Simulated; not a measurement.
# La4Hf5, a composed functional: a self-consistent calculation at fixed positions

Program: an electronic-structure code (development build), plane waves with its own PAW datasets. The cell is a known structure type with other elements put in, at an estimated volume. It was generated, and needn't be a real material.

## Input

Lengths are in Å, energies in eV and positions fractional. Keys for the starting density, mixing and convergence are left out.

```yaml
crystal:
  lattice:
    - [0.0, 0.0, 3.943602]
    - [5.525148, -5.525148, 1.971801]
    - [5.525148, 5.525148, -1.971801]
  atoms:
    - { symbol: La, position: [0.28206, 0.76926, 0.33338] }
    - { symbol: La, position: [0.05132, 0.66662, 0.76926] }
    - { symbol: La, position: [0.71794, 0.23074, 0.66662] }
    - { symbol: La, position: [0.94868, 0.33338, 0.23074] }
    - { symbol: Hf, position: [0.0, 0.0, 0.0] }
    - { symbol: Hf, position: [0.36773, 0.94112, 0.67658] }
    - { symbol: Hf, position: [0.30885, 0.32342, 0.94112] }
    - { symbol: Hf, position: [0.63227, 0.05888, 0.32342] }
    - { symbol: Hf, position: [0.69115, 0.67658, 0.05888] }
kpoints:
  mp_grid: { grid: [5, 3, 3], shift: [0.0, 0.0, 0.0] }
magnetization:
  spin_polarized: false
scf:
  occupations: { method: gaussian, width: 0.0146 }
  lower_state_search: "off"
hamiltonian:
  pseudopotentials: { kind: paw }
  xc:
    exchange: { pbe: { weight: 1.0, kappa: 1.074, mu: 0.2688 } }
    correlation: { pbe: { weight: 1.0, beta: 0.057 } }
basis:
  ecutwfc: 420
```

## Result

- Free energy: -104253.9797 eV per cell, -11583.7755 eV per atom (its zero depends on the PAW datasets)
- Energy extrapolated to zero smearing: -104253.9790 eV per cell
- Valence electrons: 174
- k-points at the start of the run: 23
- Spin: not polarised

Electrons near each atom are the smooth valence density's integral over a sphere (radii in Å: La 1.40, Hf 1.40). The spheres may overlap, only waves up to 11 Å⁻¹ are summed, and the values aren't ionic charges.

| Atom | Electrons |
|---|---|
| La 1 | 8.54 |
| La 2 | 8.54 |
| La 3 | 8.54 |
| La 4 | 8.54 |
| Hf 5 | 23.98 |
| Hf 6 | 24.11 |
| Hf 7 | 24.11 |
| Hf 8 | 24.11 |
| Hf 9 | 24.11 |

Long-wave Fourier components of the smooth valence density, as its integral over the cell times exp(-iG·r), in electrons:

| h k l | d, Å | Re | Im |
|---|---|---|---|
| 0 0 1 | 7.814 | 40.9 | 0.00 |
| 0 1 0 | 7.814 | 40.9 | 0.00 |
| 0 1 1 | 5.525 | -17.0 | 0.00 |
| 0 1 -1 | 5.525 | -17.0 | 0.00 |
| 0 0 2 | 3.907 | 8.18 | 0.00 |
| 0 2 0 | 3.907 | 8.18 | 0.00 |
| 1 0 0 | 3.714 | -12.7 | 0.00 |
| 1 0 -1 | 3.714 | -12.7 | 0.00 |
| 1 1 0 | 3.714 | -12.7 | 0.00 |
| 1 1 -1 | 3.714 | -12.7 | 0.00 |
| 0 1 2 | 3.494 | 12.5 | 0.00 |
| 0 1 -2 | 3.494 | -33.8 | 0.00 |
| 0 2 1 | 3.494 | -33.8 | 0.00 |
| 0 2 -1 | 3.494 | 12.5 | 0.00 |

This state isn't known to be the ground state.
